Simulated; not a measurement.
# Te, r2SCAN: a self-consistent calculation at fixed positions

Program: an electronic-structure code (development build), plane waves with its own PAW datasets. The system is an isolated atom, molecule or cluster in a periodic box.

## Input

Lengths are in Å, energies in eV and positions fractional. Keys for the starting density, mixing and convergence are left out.

```yaml
crystal:
  lattice:
    - [9.063991, 0.0, 0.0]
    - [0.0, 8.378812, 0.0]
    - [0.0, 0.0, 10.038935]
  atoms:
    - { symbol: Te, position: [0.876497, 0.803398, 0.78514] }
kpoints:
  mp_grid: { grid: [1, 1, 1], shift: [0.0, 0.0, 0.0] }
magnetization:
  spin_polarized: false
scf:
  occupations: { method: gaussian, width: 0.0625 }
  lower_state_search: "off"
hamiltonian:
  pseudopotentials: { kind: paw }
  xc: r2scan
basis:
  ecutwfc: 500
```

## Result

- Free energy: -6991.4758 eV per cell, -6991.4758 eV per atom (its zero depends on the PAW datasets)
- Energy extrapolated to zero smearing: -6991.4276 eV per cell
- Valence electrons: 16
- k-points at the start of the run: 1
- Spin: not polarised

Electrons near each atom are the smooth valence density's integral over a sphere (radii in Å: Te 1.40). The spheres may overlap, only waves up to 11 Å⁻¹ are summed, and the values aren't ionic charges.

| Atom | Electrons |
|---|---|
| Te 1 | 13.81 |

Long-wave Fourier components of the smooth valence density, as its integral over the cell times exp(-iG·r), in electrons:

| h k l | d, Å | Re | Im |
|---|---|---|---|
| 0 0 1 | 10.039 | 3.30 | 14.7 |
| 1 0 0 | 9.064 | 10.6 | 10.4 |
| 0 1 0 | 8.379 | 4.84 | 13.9 |
| 1 0 1 | 6.728 | -7.41 | 11.9 |
| 1 0 -1 | 6.728 | 11.8 | -7.63 |
| 0 1 1 | 6.433 | -11.8 | 7.34 |
| 0 1 -1 | 6.433 | 13.8 | -1.59 |
| 1 1 0 | 6.153 | -5.86 | 12.4 |
| 1 -1 0 | 6.153 | 12.3 | -6.09 |
| 1 1 1 | 5.246 | -12.7 | -2.84 |
| 1 1 -1 | 5.246 | 10.3 | 8.00 |
| 1 -1 1 | 5.246 | 8.19 | 10.1 |
| 1 -1 -1 | 5.246 | -3.08 | -12.7 |
| 0 0 2 | 5.019 | -11.6 | 5.47 |

This state isn't known to be the ground state.
